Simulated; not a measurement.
# Pd4N6Na2, r2SCAN: a self-consistent calculation at fixed positions

Program: an electronic-structure code (development build), plane waves with its own PAW datasets. The cell is a known structure type with other elements put in, at an estimated volume. It was generated, and needn't be a real material.

## Input

Lengths are in Å, energies in eV and positions fractional. Keys for the starting density, mixing and convergence are left out.

```yaml
crystal:
  lattice:
    - [4.742612, 2.756005, 0.0]
    - [4.742612, -2.756005, 0.0]
    - [0.0, 0.0, -4.886874]
  atoms:
    - { symbol: Pd, position: [0.019, 0.323, 0.0] }
    - { symbol: Pd, position: [0.981, 0.677, 0.5] }
    - { symbol: Pd, position: [0.677, 0.981, 0.0] }
    - { symbol: Pd, position: [0.323, 0.019, 0.5] }
    - { symbol: "N", position: [0.077, 0.373, 0.627] }
    - { symbol: "N", position: [0.923, 0.627, 0.127] }
    - { symbol: "N", position: [0.627, 0.923, 0.627] }
    - { symbol: "N", position: [0.373, 0.077, 0.127] }
    - { symbol: "N", position: [0.195, 0.805, 0.524] }
    - { symbol: "N", position: [0.805, 0.195, 0.024] }
    - { symbol: Na, position: [0.343, 0.657, 0.025] }
    - { symbol: Na, position: [0.657, 0.343, 0.525] }
kpoints:
  mp_grid: { grid: [4, 4, 4], shift: [0.5, 0.5, 0.5] }
magnetization:
  spin_polarized: false
scf:
  occupations: { method: cold, width: 0.183 }
  lower_state_search: "off"
hamiltonian:
  pseudopotentials: { kind: paw }
  xc: r2scan
basis:
  ecutwfc: 500
```

## Result

- Free energy: -33203.1440 eV per cell, -2766.9287 eV per atom (its zero depends on the PAW datasets)
- Energy extrapolated to zero smearing: -33203.1494 eV per cell
- Valence electrons: 120
- k-points at the start of the run: 12
- Spin: not polarised

Electrons near each atom are the smooth valence density's integral over a sphere (radii in Å: Pd 1.40, N 1.02, Na 1.40). The spheres may overlap, only waves up to 11 Å⁻¹ are summed, and the values aren't ionic charges.

| Atom | Electrons |
|---|---|
| Pd 1 | 19.73 |
| Pd 2 | 19.73 |
| Pd 3 | 19.73 |
| Pd 4 | 19.73 |
| N 5 | 5.70 |
| N 6 | 5.70 |
| N 7 | 5.70 |
| N 8 | 5.70 |
| N 9 | 5.73 |
| N 10 | 5.73 |
| Na 11 | 8.42 |
| Na 12 | 8.42 |

Long-wave Fourier components of the smooth valence density, as its integral over the cell times exp(-iG·r), in electrons:

| h k l | d, Å | Re | Im |
|---|---|---|---|
| 1 0 0 | 4.766 | 12.4 | 0.00 |
| 0 1 0 | 4.766 | 12.4 | 0.00 |
| 1 1 0 | 4.743 | -24.6 | 0.00 |
| 1 0 1 | 3.412 | -2.13 | 13.7 |
| 1 0 -1 | 3.412 | 2.13 | 13.7 |
| 0 1 1 | 3.412 | 2.13 | -13.7 |
| 0 1 -1 | 3.412 | -2.13 | -13.7 |
| 1 -1 0 | 2.756 | -28.1 | 0.00 |
| 2 1 0 | 2.743 | -32.8 | 0.00 |
| 1 2 0 | 2.743 | -32.8 | 0.00 |
| 0 0 2 | 2.443 | 54.5 | -16.8 |
| 1 -1 1 | 2.401 | -5.34 | 42.0 |
| 1 -1 -1 | 2.401 | 5.34 | 42.0 |
| 1 2 1 | 2.392 | -2.13 | 32.1 |

This state isn't known to be the ground state.
